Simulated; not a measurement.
# Yb2Au4, r2SCAN: a self-consistent calculation at fixed positions

Program: an electronic-structure code (development build), plane waves with its own PAW datasets. The cell is a known structure type with other elements put in, at an estimated volume. It was generated, and needn't be a real material.

## Input

Lengths are in Å, energies in eV and positions fractional. Keys for the starting density, mixing and convergence are left out.

```yaml
crystal:
  lattice:
    - [-2.378708, 3.810198, 3.937118]
    - [4.757415, 0.0, 0.0]
    - [2.378708, 3.810198, -3.937118]
  atoms:
    - { symbol: Yb, position: [0.8003, 0.5503, 0.6997] }
    - { symbol: Yb, position: [0.1997, 0.4497, 0.3003] }
    - { symbol: Au, position: [0.2228, 0.1641, 0.8946] }
    - { symbol: Au, position: [0.6054, 0.1641, 0.2772] }
    - { symbol: Au, position: [0.7772, 0.8359, 0.1054] }
    - { symbol: Au, position: [0.3946, 0.8359, 0.7228] }
kpoints:
  mp_grid: { grid: [4, 5, 4], shift: [0.5, 0.5, 0.5] }
magnetization:
  spin_polarized: false
scf:
  occupations: { method: fermi_dirac }
  lower_state_search: "off"
hamiltonian:
  pseudopotentials: { kind: paw }
  xc: r2scan
basis:
  ecutwfc: 500
```

## Result

- Free energy: -80270.2780 eV per cell, -13378.3797 eV per atom (its zero depends on the PAW datasets)
- Energy extrapolated to zero smearing: -80270.1799 eV per cell
- Valence electrons: 124
- k-points at the start of the run: 26
- Spin: not polarised

Electrons near each atom are the smooth valence density's integral over a sphere (radii in Å: Yb 1.40, Au 1.40). The spheres may overlap, only waves up to 11 Å⁻¹ are summed, and the values aren't ionic charges.

| Atom | Electrons |
|---|---|
| Yb 1 | 21.91 |
| Yb 2 | 21.91 |
| Au 3 | 17.90 |
| Au 4 | 17.90 |
| Au 5 | 17.90 |
| Au 6 | 17.90 |

Long-wave Fourier components of the smooth valence density, as the integral over the cell of the density times exp(-iG·r), in electrons:

| h k l | d, Å | Re | Im |
|---|---|---|---|
| 0 0 1 | 5.476 | 7.23 | 0.00 |
| 1 0 0 | 5.476 | -7.23 | 0.00 |
| 0 1 0 | 4.072 | -6.29 | 0.00 |
| 1 -1 -1 | 4.072 | -6.28 | 0.00 |
| 1 0 -1 | 3.937 | 3.40 | 0.00 |
| 1 0 1 | 3.810 | 4.47 | 0.00 |
| 0 1 -1 | 2.818 | 32.7 | 0.00 |
| 1 1 0 | 2.818 | -32.7 | 0.00 |
| 1 -1 -2 | 2.818 | 32.7 | 0.00 |
| 2 -1 -1 | 2.818 | -32.7 | 0.00 |
| 1 1 1 | 2.782 | 46.5 | 0.00 |
| 1 -1 1 | 2.782 | 46.5 | 0.00 |
| 0 1 2 | 2.782 | 46.5 | 0.00 |
| 2 -1 0 | 2.782 | 46.5 | 0.00 |

This state isn't known to be the ground state.
